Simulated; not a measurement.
# Zn6As4, a composed functional: a self-consistent calculation at fixed positions

Program: an electronic-structure code (development build), plane waves with its own PAW datasets. The cell is strained, with displaced atoms. It was generated, and needn't be a real material.

## Input

Lengths are in Å, energies in eV and positions fractional. Keys for the starting density, mixing and convergence are left out.

```yaml
crystal:
  lattice:
    - [5.899516, -0.02152, -0.018178]
    - [-0.02152, 5.879764, 0.032157]
    - [-0.018178, 0.032157, 5.912894]
  atoms:
    - { symbol: Zn, position: [0.980981, 0.512291, 0.478561] }
    - { symbol: Zn, position: [0.968216, 0.490014, 0.963113] }
    - { symbol: Zn, position: [0.484491, 0.981818, 0.463434] }
    - { symbol: Zn, position: [0.022844, 0.991411, 0.498012] }
    - { symbol: Zn, position: [0.512985, 0.97797, 0.002598] }
    - { symbol: Zn, position: [0.528419, 0.51734, 0.007627] }
    - { symbol: As, position: [0.251562, 0.266446, 0.24033] }
    - { symbol: As, position: [0.257375, 0.770421, 0.72843] }
    - { symbol: As, position: [0.748119, 0.744393, 0.271314] }
    - { symbol: As, position: [0.7385, 0.241893, 0.749978] }
kpoints:
  mp_grid: { grid: [2, 2, 2], shift: [0, 0, 0] }
magnetization:
  spin_polarized: false
scf:
  occupations: { method: gaussian, width: 0.0134 }
hamiltonian:
  pseudopotentials: { kind: paw }
  xc: { exchange: pbe, correlation: pbe, exx: { coeff: 0.391 } }
basis:
  ecutwfc: 420
```

## Result

The hybrid ran on the mesh above. Its free energy and density were then corrected to a 3×3×3 mesh, by adding the change that a PBE run showed between the two meshes.

- Free energy: -39345.6187 eV per cell, -3934.5619 eV per atom (its zero depends on the PAW datasets)
- Valence electrons: 132
- k-points at the start of the run: 8
- Spin: not polarised

Electrons near each atom are the smooth valence density's integral over a sphere (radii in Å: Zn 1.40, As 1.40). The spheres may overlap, only waves up to 11 Å⁻¹ are summed, and the values aren't ionic charges.

| Atom | Electrons |
|---|---|
| Zn 1 | 11.26 |
| Zn 2 | 11.17 |
| Zn 3 | 11.32 |
| Zn 4 | 11.29 |
| Zn 5 | 11.23 |
| Zn 6 | 11.24 |
| As 7 | 14.24 |
| As 8 | 14.31 |
| As 9 | 14.44 |
| As 10 | 14.30 |

Long-wave Fourier components of the smooth valence density, as its integral over the cell times exp(-iG·r), in electrons:

| h k l | d, Å | Re | Im |
|---|---|---|---|
| 0 0 1 | 5.912 | -2.72 | -2.16 |
| 1 0 0 | 5.899 | -2.03 | 3.51 |
| 0 1 0 | 5.879 | 0.49 | 4.44 |
| 0 1 1 | 4.192 | -18.2 | -3.68 |
| 1 0 -1 | 4.189 | -18.8 | 2.48 |
| 1 -1 0 | 4.180 | -18.8 | -3.96 |
| 1 0 1 | 4.163 | -19.9 | 7.31 |
| 1 1 0 | 4.149 | -19.1 | -9.00 |
| 0 1 -1 | 4.146 | -19.6 | -5.46 |
| 1 -1 -1 | 3.433 | -1.11 | 46.6 |
| 1 1 1 | 3.402 | 0.26 | 42.0 |
| 1 -1 1 | 3.394 | 2.85 | -38.8 |
| 1 1 -1 | 3.391 | -2.18 | -45.9 |
| 0 0 2 | 2.956 | 8.87 | 7.59 |

This state isn't known to be the ground state.
